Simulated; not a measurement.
# F12Cd2Ti2, a composed functional: a self-consistent calculation at fixed positions

Program: an electronic-structure code (development build), plane waves with its own PAW datasets. The cell is a slab in vacuum. It was generated, and needn't be a real material.

## Input

Lengths are in Å, energies in eV and positions fractional. Keys for the starting density, mixing and convergence are left out.

```yaml
crystal:
  lattice:
    - [5.184263, 0.0, 0.0]
    - [-2.539998, 4.528058, 0.0]
    - [0.0, 0.0, 24.7810078]
  atoms:
    - { symbol: F, position: [0.173799, 0.128429, 0.42337131] }
    - { symbol: F, position: [0.838908, 0.428782, 0.60732403] }
    - { symbol: F, position: [0.858398, 0.383343, 0.41929027] }
    - { symbol: F, position: [0.494115, 0.721718, 0.60541607] }
    - { symbol: F, position: [0.552957, 0.763562, 0.41842827] }
    - { symbol: F, position: [0.24402, 0.101355, 0.60333618] }
    - { symbol: F, position: [0.560618, 0.074958, 0.34620598] }
    - { symbol: F, position: [0.2428, 0.405238, 0.53265874] }
    - { symbol: F, position: [0.897756, 0.833073, 0.3533486] }
    - { symbol: F, position: [0.543126, 0.152298, 0.53132999] }
    - { symbol: F, position: [0.166873, 0.459731, 0.34300461] }
    - { symbol: F, position: [0.850492, 0.777145, 0.52924529] }
    - { symbol: Cd, position: [0.9115, 0.127204, 0.38289273] }
    - { symbol: Cd, position: [0.52991, 0.443026, 0.57147277] }
    - { symbol: Ti, position: [0.171611, 0.725902, 0.47490082] }
    - { symbol: Ti, position: [0.843532, 0.089477, 0.65699539] }
kpoints:
  mp_grid: { grid: [4, 4, 1], shift: [0.0, 0.0, 0.0] }
magnetization:
  spin_polarized: false
scf:
  occupations: { method: fermi_dirac }
  lower_state_search: "off"
hamiltonian:
  pseudopotentials: { kind: paw }
  xc: { exchange: r2scan, correlation: pbe }
efield:
  axis: 3
  dipole_correction: true
basis:
  ecutwfc: 500
```

## Result

- Free energy: -31241.1623 eV per cell, -1952.5726 eV per atom (its zero depends on the PAW datasets)
- Energy extrapolated to zero smearing: -31240.9434 eV per cell
- Valence electrons: 148
- k-points at the start of the run: 10
- Spin: not polarised

Electrons near each atom are the smooth valence density's integral over a sphere (radii in Å: F 0.96, Cd 1.40, Ti 1.40). The spheres may overlap, only waves up to 11 Å⁻¹ are summed, and the values aren't ionic charges.

| Atom | Electrons |
|---|---|
| F 1 | 6.90 |
| F 2 | 6.79 |
| F 3 | 6.84 |
| F 4 | 6.86 |
| F 5 | 6.68 |
| F 6 | 6.81 |
| F 7 | 6.63 |
| F 8 | 6.91 |
| F 9 | 6.84 |
| F 10 | 6.80 |
| F 11 | 6.71 |
| F 12 | 6.73 |
| Cd 13 | 21.55 |
| Cd 14 | 21.32 |
| Ti 15 | 10.01 |
| Ti 16 | 10.28 |

Long-wave Fourier components of the smooth valence density, as the integral over the cell of the density times exp(-iG·r), in electrons:

| h k l | d, Å | Re | Im |
|---|---|---|---|
| 0 0 1 | 24.781 | -118 | -7.04 |
| 0 0 2 | 12.390 | 48.8 | 6.00 |
| 0 0 3 | 8.260 | 17.3 | 4.95 |
| 0 0 4 | 6.195 | -47.2 | -19.2 |
| 0 0 5 | 4.956 | 38.7 | 26.5 |
| 0 1 0 | 4.528 | 2.99 | -17.7 |
| 1 0 0 | 4.521 | 5.15 | 12.6 |
| 1 -1 0 | 4.477 | 11.9 | 16.3 |
| 0 1 1 | 4.454 | 2.82 | 1.08 |
| 0 1 -1 | 4.454 | 1.69 | 22.5 |
| 1 0 1 | 4.448 | -1.97 | -23.3 |
| 1 0 -1 | 4.448 | 0.81 | 10.0 |
| 1 -1 1 | 4.405 | 1.05 | -0.60 |
| 1 -1 -1 | 4.405 | -22.8 | -14.3 |

This state isn't known to be the ground state.
